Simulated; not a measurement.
# Na4Br8Cr2, r2SCAN: a self-consistent calculation at fixed positions

Program: an electronic-structure code (development build), plane waves with its own PAW datasets. The cell is a known structure type with other elements put in, then strained and with its atoms displaced. It was generated, and needn't be a real material.

## Input

Lengths are in Å, energies in eV and positions fractional. Keys for the starting density, mixing and convergence are left out.

```yaml
crystal:
  lattice:
    - [4.264667, -0.095578, 0.091987]
    - [-0.281117, 12.139711, -0.228219]
    - [-0.161678, -0.12969, 7.604281]
  atoms:
    - { symbol: Na, position: [0.548005, 0.191743, 0.394403] }
    - { symbol: Na, position: [0.501536, 0.679497, 0.078932] }
    - { symbol: Na, position: [0.444228, 0.816514, 0.599726] }
    - { symbol: Na, position: [0.497476, 0.321808, 0.891927] }
    - { symbol: Br, position: [0.031353, 0.195912, 0.130384] }
    - { symbol: Br, position: [0.991807, 0.68276, 0.3885] }
    - { symbol: Br, position: [0.962227, 0.805182, 0.892772] }
    - { symbol: Br, position: [0.017692, 0.290993, 0.616728] }
    - { symbol: Cr, position: [0.966781, 0.990916, 0.008383] }
    - { symbol: Cr, position: [0.98662, 0.510272, 0.537186] }
    - { symbol: Br, position: [0.449966, 0.965747, 0.246748] }
    - { symbol: Br, position: [0.580377, 0.437666, 0.278079] }
    - { symbol: Br, position: [0.528697, 0.049488, 0.748141] }
    - { symbol: Br, position: [0.481253, 0.563581, 0.761993] }
kpoints:
  mp_grid: { grid: [4, 2, 3], shift: [0.0, 0.5, 0.5] }
magnetization:
  spin_polarized: false
scf:
  occupations: { method: fermi_dirac }
  lower_state_search: "off"
hamiltonian:
  pseudopotentials: { kind: paw }
  xc: r2scan
basis:
  ecutwfc: 500
```

## Result

- Free energy: -35075.4617 eV per cell, -2505.3901 eV per atom (its zero depends on the PAW datasets)
- Energy extrapolated to zero smearing: -35075.1371 eV per cell
- Valence electrons: 120
- k-points at the start of the run: 12
- Spin: not polarised

Electrons near each atom are the smooth valence density's integral over a sphere (radii in Å: Na 1.40, Br 1.40, Cr 1.40). The spheres may overlap, only waves up to 11 Å⁻¹ are summed, and the values aren't ionic charges.

| Atom | Electrons |
|---|---|
| Na 1 | 8.23 |
| Na 2 | 8.19 |
| Na 3 | 8.16 |
| Na 4 | 8.15 |
| Br 5 | 6.14 |
| Br 6 | 6.18 |
| Br 7 | 6.20 |
| Br 8 | 6.13 |
| Cr 9 | 12.83 |
| Cr 10 | 12.83 |
| Br 11 | 6.08 |
| Br 12 | 6.08 |
| Br 13 | 6.06 |
| Br 14 | 6.12 |

Long-wave Fourier components of the smooth valence density, as its integral over the cell times exp(-iG·r), in electrons:

| h k l | d, Å | Re | Im |
|---|---|---|---|
| 0 1 0 | 12.125 | -0.23 | 0.46 |
| 0 0 1 | 7.602 | -0.04 | 2.84 |
| 0 1 -1 | 6.546 | 23.2 | 5.68 |
| 0 1 1 | 6.341 | 17.5 | -1.80 |
| 0 2 0 | 6.062 | 3.32 | -1.92 |
| 0 2 -1 | 4.824 | 9.74 | 1.19 |
| 0 2 1 | 4.660 | -8.14 | 3.23 |
| 1 0 0 | 4.262 | -6.42 | 3.88 |
| 1 -1 0 | 4.080 | -2.90 | -2.30 |
| 0 3 0 | 4.042 | 3.34 | 5.93 |
| 1 1 0 | 3.964 | 3.27 | 0.59 |
| 0 0 2 | 3.801 | 15.0 | -3.10 |
| 1 0 -1 | 3.719 | -3.45 | 1.50 |
| 1 0 1 | 3.716 | 1.51 | 1.64 |

This state isn't known to be the ground state.
